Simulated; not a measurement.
# Bi2Br2O2Pt2Si2Lu, PBE: a self-consistent calculation at fixed positions

Program: an electronic-structure code (development build), plane waves with its own PAW datasets. The cell is a stack of two films. It was generated, and needn't be a real material.

## Input

Lengths are in Å, energies in eV and positions fractional. Keys for the starting density, mixing and convergence are left out.

```yaml
crystal:
  lattice:
    - [4.358993, -0.100467, 0.011088]
    - [0.100467, -4.126199, -0.13045]
    - [0.036312, 0.427189, 13.910163]
  atoms:
    - { symbol: Bi, position: [0.190483, 0.308717, 0.161315] }
    - { symbol: Bi, position: [0.653549, 0.863338, 0.526268] }
    - { symbol: Br, position: [0.194266, 0.311176, 0.396034] }
    - { symbol: Br, position: [0.683091, 0.883005, 0.262183] }
    - { symbol: O, position: [0.659818, 0.34852, 0.054277] }
    - { symbol: O, position: [0.147846, 0.806975, 0.047778] }
    - { symbol: Pt, position: [0.478671, 0.591934, 0.806855] }
    - { symbol: Pt, position: [0.005001, 0.084638, 0.84094] }
    - { symbol: Si, position: [0.486932, 0.078102, 0.723418] }
    - { symbol: Si, position: [0.001564, 0.546725, 0.917567] }
    - { symbol: Lu, position: [0.012066, 0.561286, 0.644554] }
kpoints:
  mp_grid: { grid: [4, 5, 2], shift: [0.5, 0.5, 0.5] }
magnetization:
  spin_polarized: false
scf:
  occupations: { method: fermi_dirac }
  lower_state_search: "off"
hamiltonian:
  pseudopotentials: { kind: paw }
  xc: pbe
basis:
  ecutwfc: 420
```

## Result

- Free energy: -72542.1802 eV per cell, -6594.7437 eV per atom (its zero depends on the PAW datasets)
- Energy extrapolated to zero smearing: -72542.0481 eV per cell
- Valence electrons: 125
- k-points at the start of the run: 20
- Spin: not polarised

Electrons near each atom are the smooth valence density's integral over a sphere (radii in Å: Bi 1.40, Br 1.40, O 0.95, Pt 1.40, Si 1.40, Lu 1.40). The spheres may overlap, only waves up to 11 Å⁻¹ are summed, and the values aren't ionic charges.

| Atom | Electrons |
|---|---|
| Bi 1 | 12.37 |
| Bi 2 | 12.84 |
| Br 3 | 5.98 |
| Br 4 | 6.01 |
| O 5 | 5.31 |
| O 6 | 5.39 |
| Pt 7 | 17.10 |
| Pt 8 | 17.11 |
| Si 9 | 3.56 |
| Si 10 | 3.57 |
| Lu 11 | 22.87 |

Long-wave Fourier components of the smooth valence density, as its integral over the cell times exp(-iG·r), in electrons:

| h k l | d, Å | Re | Im |
|---|---|---|---|
| 0 0 1 | 13.889 | 2.05 | 31.5 |
| 0 0 2 | 6.945 | -14.4 | -11.1 |
| 0 0 3 | 4.630 | -18.0 | -0.75 |
| 1 0 0 | 4.355 | 17.9 | -4.77 |
| 1 0 1 | 4.165 | -4.81 | 0.07 |
| 1 0 -1 | 4.147 | 3.59 | -20.4 |
| 0 1 0 | 4.117 | -14.5 | 5.50 |
| 0 1 -1 | 4.016 | 18.3 | -2.00 |
| 0 1 1 | 3.882 | -11.3 | -25.6 |
| 1 0 2 | 3.702 | -4.05 | -4.65 |
| 1 0 -2 | 3.677 | -0.80 | 22.0 |
| 0 1 -2 | 3.643 | 3.67 | -14.6 |
| 0 0 4 | 3.472 | -17.4 | -17.5 |
| 0 1 2 | 3.448 | 14.4 | 22.9 |

This state isn't known to be the ground state.
